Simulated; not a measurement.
# YBa2Tl3O6, a composed functional: a self-consistent calculation at fixed positions

Program: an electronic-structure code (development build), plane waves with its own PAW datasets. The cell is a known structure type with other elements put in, at an estimated volume. It was generated, and needn't be a real material.

## Input

Lengths are in Å, energies in eV and positions fractional. Keys for the starting density, mixing and convergence are left out.

```yaml
crystal:
  lattice:
    - [4.131918, 0.0, 0.0]
    - [0.0, 4.131918, 0.0]
    - [0.0, 0.0, 12.670502]
  atoms:
    - { symbol: "Y", position: [0.5, 0.5, 0.5] }
    - { symbol: Ba, position: [0.5, 0.5, 0.1951] }
    - { symbol: Ba, position: [0.5, 0.5, 0.8049] }
    - { symbol: Tl, position: [0.0, 0.0, 0.0] }
    - { symbol: Tl, position: [0.0, 0.0, 0.3609] }
    - { symbol: Tl, position: [0.0, 0.0, 0.6391] }
    - { symbol: O, position: [0.5, 0.0, 0.3793] }
    - { symbol: O, position: [0.0, 0.5, 0.3793] }
    - { symbol: O, position: [0.5, 0.0, 0.6207] }
    - { symbol: O, position: [0.0, 0.5, 0.6207] }
    - { symbol: O, position: [0.0, 0.0, 0.1521] }
    - { symbol: O, position: [0.0, 0.0, 0.8479] }
kpoints:
  mp_grid: { grid: [4, 4, 2], shift: [0.0, 0.0, 0.5] }
magnetization:
  spin_polarized: false
scf:
  occupations: { method: fermi_dirac }
  lower_state_search: "off"
hamiltonian:
  pseudopotentials: { kind: paw }
  xc: { exchange: r2scan, correlation: pbe }
basis:
  ecutwfc: 500
```

## Result

- Free energy: -53570.7491 eV per cell, -4464.2291 eV per atom (its zero depends on the PAW datasets)
- Energy extrapolated to zero smearing: -53570.7173 eV per cell
- Valence electrons: 106
- k-points at the start of the run: 6
- Spin: not polarised

Electrons near each atom are the smooth valence density's integral over a sphere (radii in Å: Y 1.40, Ba 1.40, Tl 1.40, O 0.95). The spheres may overlap, only waves up to 11 Å⁻¹ are summed, and the values aren't ionic charges.

| Atom | Electrons |
|---|---|
| Y 1 | 8.65 |
| Ba 2 | 7.32 |
| Ba 3 | 7.32 |
| Tl 4 | 11.73 |
| Tl 5 | 11.74 |
| Tl 6 | 11.74 |
| O 7 | 5.76 |
| O 8 | 5.76 |
| O 9 | 5.76 |
| O 10 | 5.76 |
| O 11 | 5.69 |
| O 12 | 5.69 |

Long-wave Fourier components of the smooth valence density, as its integral over the cell times exp(-iG·r), in electrons:

| h k l | d, Å | Re | Im |
|---|---|---|---|
| 0 0 1 | 12.671 | -18.0 | 0.00 |
| 0 0 2 | 6.335 | 2.00 | 0.00 |
| 0 0 3 | 4.223 | 12.2 | 0.00 |
| 0 1 0 | 4.132 | 20.0 | 0.00 |
| 1 0 0 | 4.132 | 20.0 | 0.00 |
| 0 1 1 | 3.928 | 6.69 | 0.00 |
| 0 1 -1 | 3.928 | 6.69 | 0.00 |
| 1 0 1 | 3.928 | 6.69 | 0.00 |
| 1 0 -1 | 3.928 | 6.69 | 0.00 |
| 0 1 2 | 3.461 | 2.34 | 0.00 |
| 0 1 -2 | 3.461 | 2.34 | 0.00 |
| 1 0 2 | 3.461 | 2.34 | 0.00 |
| 1 0 -2 | 3.461 | 2.34 | 0.00 |
| 0 0 4 | 3.168 | -25.1 | 0.00 |

This state isn't known to be the ground state.
